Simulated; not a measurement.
# Ba2CaOsO6, PBEsol: a self-consistent calculation at fixed positions

Program: an electronic-structure code (development build), plane waves with its own PAW datasets. The cell is strained, with displaced atoms. It was generated, and needn't be a real material.

## Input

Lengths are in Å, energies in eV and positions fractional. Keys for the starting density, mixing and convergence are left out.

```yaml
crystal:
  lattice:
    - [0.00333, 4.238981, 4.237229]
    - [4.243854, 0.0035, 4.237059]
    - [4.246741, 4.241698, 0.000613]
  atoms:
    - { symbol: Ba, position: [0.229964, 0.247093, 0.249989] }
    - { symbol: Ba, position: [0.741189, 0.784127, 0.720987] }
    - { symbol: Ca, position: [0.523314, 0.472883, 0.487681] }
    - { symbol: Os, position: [0.996117, 0.978939, 0.987557] }
    - { symbol: O, position: [0.75671, 0.229, 0.233908] }
    - { symbol: O, position: [0.225725, 0.736327, 0.241637] }
    - { symbol: O, position: [0.207847, 0.785325, 0.760463] }
    - { symbol: O, position: [0.732789, 0.249396, 0.761512] }
    - { symbol: O, position: [0.21795, 0.259546, 0.74581] }
    - { symbol: O, position: [0.75151, 0.736181, 0.278468] }
kpoints:
  mp_grid: { grid: [4, 4, 4], shift: [0.5, 0.0, 0.5] }
magnetization:
  spin_polarized: false
scf:
  occupations: { method: fermi_dirac }
  lower_state_search: "off"
hamiltonian:
  pseudopotentials: { kind: paw }
  xc: pbesol
basis:
  ecutwfc: 420
```

## Result

- Free energy: -28141.4688 eV per cell, -2814.1469 eV per atom (its zero depends on the PAW datasets)
- Energy extrapolated to zero smearing: -28141.3545 eV per cell
- Valence electrons: 82
- k-points at the start of the run: 32
- Spin: not polarised

Electrons near each atom are the smooth valence density's integral over a sphere (radii in Å: Ba 1.40, Ca 1.40, Os 1.40, O 0.95). The spheres may overlap, only waves up to 11 Å⁻¹ are summed, and the values aren't ionic charges.

| Atom | Electrons |
|---|---|
| Ba 1 | 7.33 |
| Ba 2 | 7.35 |
| Ca 3 | 9.11 |
| Os 4 | 15.18 |
| O 5 | 5.61 |
| O 6 | 5.57 |
| O 7 | 5.71 |
| O 8 | 5.61 |
| O 9 | 5.55 |
| O 10 | 5.60 |

Long-wave Fourier components of the smooth valence density, as its integral over the cell times exp(-iG·r), in electrons:

| h k l | d, Å | Re | Im |
|---|---|---|---|
| 1 1 1 | 4.898 | 7.60 | 2.26 |
| 0 0 1 | 4.897 | 3.95 | 0.27 |
| 1 0 0 | 4.893 | 8.21 | 1.91 |
| 0 1 0 | 4.893 | 6.76 | -0.08 |
| 0 1 1 | 4.244 | 18.1 | 4.23 |
| 1 0 1 | 4.239 | 18.0 | -1.05 |
| 1 1 0 | 4.237 | 17.9 | 3.44 |
| 1 1 2 | 3.001 | 12.0 | 2.28 |
| 1 2 1 | 2.998 | 11.5 | 5.70 |
| 1 0 -1 | 2.998 | 12.5 | -2.87 |
| 2 1 1 | 2.997 | 12.5 | 1.18 |
| 1 -1 0 | 2.997 | 12.3 | -2.82 |
| 0 1 -1 | 2.996 | 12.1 | -2.10 |
| 1 2 2 | 2.559 | 2.66 | 1.83 |

This state isn't known to be the ground state.
